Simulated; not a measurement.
# P2Rb4O6, PBE: a self-consistent calculation at fixed positions

Program: an electronic-structure code (development build), plane waves with its own PAW datasets. The cell is a known structure type with other elements put in, at an estimated volume. It was generated, and needn't be a real material.

## Input

Lengths are in Å, energies in eV and positions fractional. Keys for the starting density, mixing and convergence are left out.

```yaml
crystal:
  lattice:
    - [0.0, 6.160762, 0.0]
    - [5.34313, -3.080381, 0.0]
    - [0.0, 0.0, -7.121004]
  atoms:
    - { symbol: P, position: [0.34, 0.68, 0.648] }
    - { symbol: P, position: [0.66, 0.32, 0.352] }
    - { symbol: Rb, position: [0.666, 0.332, 0.875] }
    - { symbol: Rb, position: [0.334, 0.668, 0.125] }
    - { symbol: O, position: [0.766, 0.532, 0.546] }
    - { symbol: O, position: [0.234, 0.468, 0.454] }
    - { symbol: Rb, position: [0.0, 0.0, 0.5] }
    - { symbol: Rb, position: [0.0, 0.0, 0.0] }
    - { symbol: O, position: [0.19, 0.81, 0.781] }
    - { symbol: O, position: [0.38, 0.19, 0.219] }
    - { symbol: O, position: [0.81, 0.19, 0.219] }
    - { symbol: O, position: [0.62, 0.81, 0.781] }
kpoints:
  mp_grid: { grid: [4, 4, 3], shift: [0.0, 0.5, 0.5] }
magnetization:
  spin_polarized: false
scf:
  occupations: { method: fermi_dirac }
  lower_state_search: "off"
hamiltonian:
  pseudopotentials: { kind: paw }
  xc: pbe
basis:
  ecutwfc: 420
```

## Result

- Free energy: -17984.7277 eV per cell, -1498.7273 eV per atom (its zero depends on the PAW datasets)
- Energy extrapolated to zero smearing: -17984.6227 eV per cell
- Valence electrons: 82
- k-points at the start of the run: 16
- Spin: not polarised

Electrons near each atom are the smooth valence density's integral over a sphere (radii in Å: P 1.39, Rb 1.40, O 0.95). The spheres may overlap, only waves up to 11 Å⁻¹ are summed, and the values aren't ionic charges.

| Atom | Electrons |
|---|---|
| P 1 | 5.48 |
| P 2 | 5.48 |
| Rb 3 | 7.50 |
| Rb 4 | 7.50 |
| O 5 | 5.55 |
| O 6 | 5.55 |
| Rb 7 | 7.55 |
| Rb 8 | 7.56 |
| O 9 | 5.61 |
| O 10 | 5.61 |
| O 11 | 5.61 |
| O 12 | 5.61 |

Long-wave Fourier components of the smooth valence density, as its integral over the cell times exp(-iG·r), in electrons:

| h k l | d, Å | Re | Im |
|---|---|---|---|
| 0 0 1 | 7.121 | -0.87 | 0.00 |
| 0 1 0 | 5.343 | 1.39 | 0.00 |
| 1 0 0 | 5.337 | 0.08 | 0.00 |
| 1 -1 0 | 5.337 | 0.08 | 0.00 |
| 0 1 1 | 4.274 | -8.17 | 0.00 |
| 0 1 -1 | 4.274 | 25.7 | 0.00 |
| 1 0 1 | 4.271 | -8.37 | 0.00 |
| 1 0 -1 | 4.271 | -0.26 | 0.00 |
| 1 -1 1 | 4.271 | -0.26 | 0.00 |
| 1 -1 -1 | 4.271 | -8.37 | 0.00 |
| 0 0 2 | 3.561 | -1.01 | 0.00 |
| 1 1 0 | 3.084 | 18.7 | 0.00 |
| 1 -2 0 | 3.084 | 18.7 | 0.00 |
| 2 -1 0 | 3.080 | 13.1 | 0.00 |

This state isn't known to be the ground state.
